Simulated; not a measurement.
# Os4Si4La2, PBE: a self-consistent calculation at fixed positions

Program: an electronic-structure code (development build), plane waves with its own PAW datasets. The cell is strained, with displaced atoms. It was generated, and needn't be a real material.

## Input

Lengths are in Å, energies in eV and positions fractional. Keys for the starting density, mixing and convergence are left out.

```yaml
crystal:
  lattice:
    - [-2.123062, 2.15537, 5.117975]
    - [4.258495, -0.013518, 0.010806]
    - [2.096027, 6.420759, -5.110329]
  atoms:
    - { symbol: Os, position: [0.078326, 0.192631, 0.611502] }
    - { symbol: Os, position: [0.582947, 0.180843, 0.144129] }
    - { symbol: Os, position: [0.368406, 0.705709, 0.855259] }
    - { symbol: Os, position: [0.878066, 0.761498, 0.374478] }
    - { symbol: Si, position: [0.085777, 0.410327, 0.310344] }
    - { symbol: Si, position: [0.549632, 0.30989, 0.809609] }
    - { symbol: Si, position: [0.403359, 0.631313, 0.155882] }
    - { symbol: Si, position: [0.925327, 0.651965, 0.696285] }
    - { symbol: La, position: [0.963162, 0.001846, 0.033447] }
    - { symbol: La, position: [0.504376, 0.035424, 0.479964] }
kpoints:
  mp_grid: { grid: [4, 5, 3], shift: [0.5, 0.5, 0.0] }
magnetization:
  spin_polarized: false
scf:
  occupations: { method: fermi_dirac }
  lower_state_search: "off"
hamiltonian:
  pseudopotentials: { kind: paw }
  xc: pbe
basis:
  ecutwfc: 420
```

## Result

- Free energy: -60585.2365 eV per cell, -6058.5236 eV per atom (its zero depends on the PAW datasets)
- Energy extrapolated to zero smearing: -60585.1311 eV per cell
- Valence electrons: 102
- k-points at the start of the run: 30
- Spin: not polarised

Electrons near each atom are the smooth valence density's integral over a sphere (radii in Å: Os 1.40, Si 1.40, La 1.40). The spheres may overlap, only waves up to 11 Å⁻¹ are summed, and the values aren't ionic charges.

| Atom | Electrons |
|---|---|
| Os 1 | 14.95 |
| Os 2 | 14.99 |
| Os 3 | 14.91 |
| Os 4 | 14.86 |
| Si 5 | 3.70 |
| Si 6 | 3.65 |
| Si 7 | 4.06 |
| Si 8 | 3.91 |
| La 9 | 8.30 |
| La 10 | 8.29 |

Long-wave Fourier components of the smooth valence density, as its integral over the cell times exp(-iG·r), in electrons:

| h k l | d, Å | Re | Im |
|---|---|---|---|
| 0 0 1 | 7.906 | -2.87 | -3.65 |
| 1 0 0 | 5.347 | 0.49 | 0.87 |
| 1 0 -1 | 5.121 | -36.2 | -4.22 |
| 1 0 1 | 3.958 | 1.62 | -0.71 |
| 0 0 2 | 3.953 | 2.33 | -1.19 |
| 0 1 0 | 3.939 | 13.6 | 0.11 |
| 1 -1 -1 | 3.925 | 6.24 | 2.31 |
| 1 -1 0 | 3.756 | 0.96 | 3.03 |
| 0 1 1 | 3.744 | -4.10 | -3.49 |
| 1 0 -2 | 3.694 | 3.95 | 3.93 |
| 0 1 -1 | 3.342 | -0.78 | 6.14 |
| 1 -1 -2 | 3.316 | 4.14 | 1.84 |
| 1 -1 1 | 3.031 | -24.1 | 4.99 |
| 0 1 2 | 3.012 | -22.0 | -11.7 |

This state isn't known to be the ground state.
